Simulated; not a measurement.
# KErTe2, PBE: a self-consistent calculation at fixed positions

Program: an electronic-structure code (development build), plane waves with its own PAW datasets. The cell is disordered. It was generated, and needn't be a real material.

## Input

Lengths are in Å, energies in eV and positions fractional. Keys for the starting density, mixing and convergence are left out.

```yaml
crystal:
  lattice:
    - [4.411732, -1.506194, 0.396416]
    - [0.4582, 4.811766, -0.059542]
    - [0.000583, -0.001431, 6.611324]
  atoms:
    - { symbol: K, position: [0.847509, 0.683643, 0.494149] }
    - { symbol: Er, position: [0.39765, 0.098034, 0.808671] }
    - { symbol: Te, position: [0.279684, 0.272769, 0.281744] }
    - { symbol: Te, position: [0.957572, 0.519517, 0.996625] }
kpoints:
  mp_grid: { grid: [4, 4, 3], shift: [0.5, 0.5, 0.0] }
magnetization:
  spin_polarized: false
scf:
  occupations: { method: fermi_dirac }
  lower_state_search: "off"
hamiltonian:
  pseudopotentials: { kind: paw }
  xc: pbe
basis:
  ecutwfc: 420
```

## Result

- Free energy: -27586.1430 eV per cell, -6896.5358 eV per atom (its zero depends on the PAW datasets)
- Energy extrapolated to zero smearing: -27585.8229 eV per cell
- Valence electrons: 63
- k-points at the start of the run: 24
- Spin: not polarised

Electrons near each atom are the smooth valence density's integral over a sphere (radii in Å: K 1.40, Er 1.40, Te 1.40). The spheres may overlap, only waves up to 11 Å⁻¹ are summed, and the values aren't ionic charges.

| Atom | Electrons |
|---|---|
| K 1 | 7.89 |
| Er 2 | 19.90 |
| Te 3 | 14.12 |
| Te 4 | 14.11 |

Long-wave Fourier components of the smooth valence density, as its integral over the cell times exp(-iG·r), in electrons:

| h k l | d, Å | Re | Im |
|---|---|---|---|
| 0 0 1 | 6.587 | 10.8 | 4.41 |
| 0 1 0 | 4.702 | -2.44 | -15.2 |
| 1 0 0 | 4.535 | -0.66 | -14.2 |
| 1 0 1 | 3.892 | 1.54 | -13.5 |
| 0 1 1 | 3.840 | -5.34 | 8.60 |
| 0 1 -1 | 3.814 | -1.70 | -19.2 |
| 1 -1 0 | 3.724 | -1.09 | -25.4 |
| 1 0 -1 | 3.596 | 4.09 | 6.62 |
| 1 -1 1 | 3.333 | -2.85 | -19.3 |
| 0 0 2 | 3.294 | -5.18 | 15.4 |
| 1 -1 -1 | 3.157 | -28.3 | 9.92 |
| 1 1 0 | 2.941 | -37.0 | 2.22 |
| 1 0 2 | 2.779 | 29.4 | 12.7 |
| 1 1 1 | 2.747 | -4.15 | -7.72 |

This state isn't known to be the ground state.
